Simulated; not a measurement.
# Rh6Ta2LuSi2, r2SCAN: a self-consistent calculation at fixed positions

Program: an electronic-structure code (development build), plane waves with its own PAW datasets. The cell is a stack of two films. It was generated, and needn't be a real material.

## Input

Lengths are in Å, energies in eV and positions fractional. Keys for the starting density, mixing and convergence are left out.

```yaml
crystal:
  lattice:
    - [3.704842, -0.03157, -0.003398]
    - [-0.032814, 3.867197, 0.085875]
    - [-0.01023, 0.248735, 11.769632]
  atoms:
    - { symbol: Rh, position: [0.068399, 0.856385, 0.08381] }
    - { symbol: Rh, position: [0.077886, 0.858566, 0.417293] }
    - { symbol: Rh, position: [0.582168, 0.344498, 0.086999] }
    - { symbol: Rh, position: [0.562249, 0.355019, 0.41997] }
    - { symbol: Rh, position: [0.566795, 0.856745, 0.247665] }
    - { symbol: Rh, position: [0.561828, 0.842692, 0.584205] }
    - { symbol: Ta, position: [0.078391, 0.348288, 0.24602] }
    - { symbol: Ta, position: [0.072653, 0.342223, 0.587893] }
    - { symbol: Lu, position: [0.355401, 0.332359, 0.829094] }
    - { symbol: Si, position: [0.860198, 0.828734, 0.731756] }
    - { symbol: Si, position: [0.865334, 0.81682, 0.925871] }
kpoints:
  mp_grid: { grid: [5, 5, 2], shift: [0.5, 0.5, 0.0] }
magnetization:
  spin_polarized: false
scf:
  occupations: { method: fermi_dirac, width: 0.0323 }
  lower_state_search: "off"
hamiltonian:
  pseudopotentials: { kind: paw }
  xc: r2scan
basis:
  ecutwfc: 500
```

## Result

- Free energy: -74406.2270 eV per cell, -6764.2025 eV per atom (its zero depends on the PAW datasets)
- Energy extrapolated to zero smearing: -74406.2174 eV per cell
- Valence electrons: 161
- k-points at the start of the run: 26
- Spin: not polarised

Electrons near each atom are the smooth valence density's integral over a sphere (radii in Å: Rh 1.40, Ta 1.40, Lu 1.40, Si 1.40). The spheres may overlap, only waves up to 11 Å⁻¹ are summed, and the values aren't ionic charges.

| Atom | Electrons |
|---|---|
| Rh 1 | 16.81 |
| Rh 2 | 16.58 |
| Rh 3 | 16.48 |
| Rh 4 | 16.58 |
| Rh 5 | 16.64 |
| Rh 6 | 16.87 |
| Ta 7 | 11.38 |
| Ta 8 | 11.30 |
| Lu 9 | 22.99 |
| Si 10 | 4.26 |
| Si 11 | 4.17 |

Long-wave Fourier components of the smooth valence density, as its integral over the cell times exp(-iG·r), in electrons:

| h k l | d, Å | Re | Im |
|---|---|---|---|
| 0 0 1 | 11.761 | -10.1 | -20.3 |
| 0 0 2 | 5.881 | 3.19 | -4.00 |
| 0 0 3 | 3.920 | -20.8 | -10.3 |
| 0 1 0 | 3.864 | -1.49 | -7.49 |
| 0 1 1 | 3.719 | 7.89 | -19.6 |
| 1 0 0 | 3.704 | -18.0 | -10.2 |
| 0 1 -1 | 3.625 | -18.8 | -0.47 |
| 1 0 -1 | 3.535 | -11.7 | 0.80 |
| 1 0 1 | 3.532 | 12.1 | -11.9 |
| 0 1 2 | 3.296 | 18.1 | -2.58 |
| 0 1 -2 | 3.167 | -11.2 | 15.8 |
| 1 0 -2 | 3.136 | -6.37 | 12.0 |
| 1 0 2 | 3.133 | 21.4 | 0.93 |
| 0 0 4 | 2.940 | -19.8 | -25.8 |

This state isn't known to be the ground state.
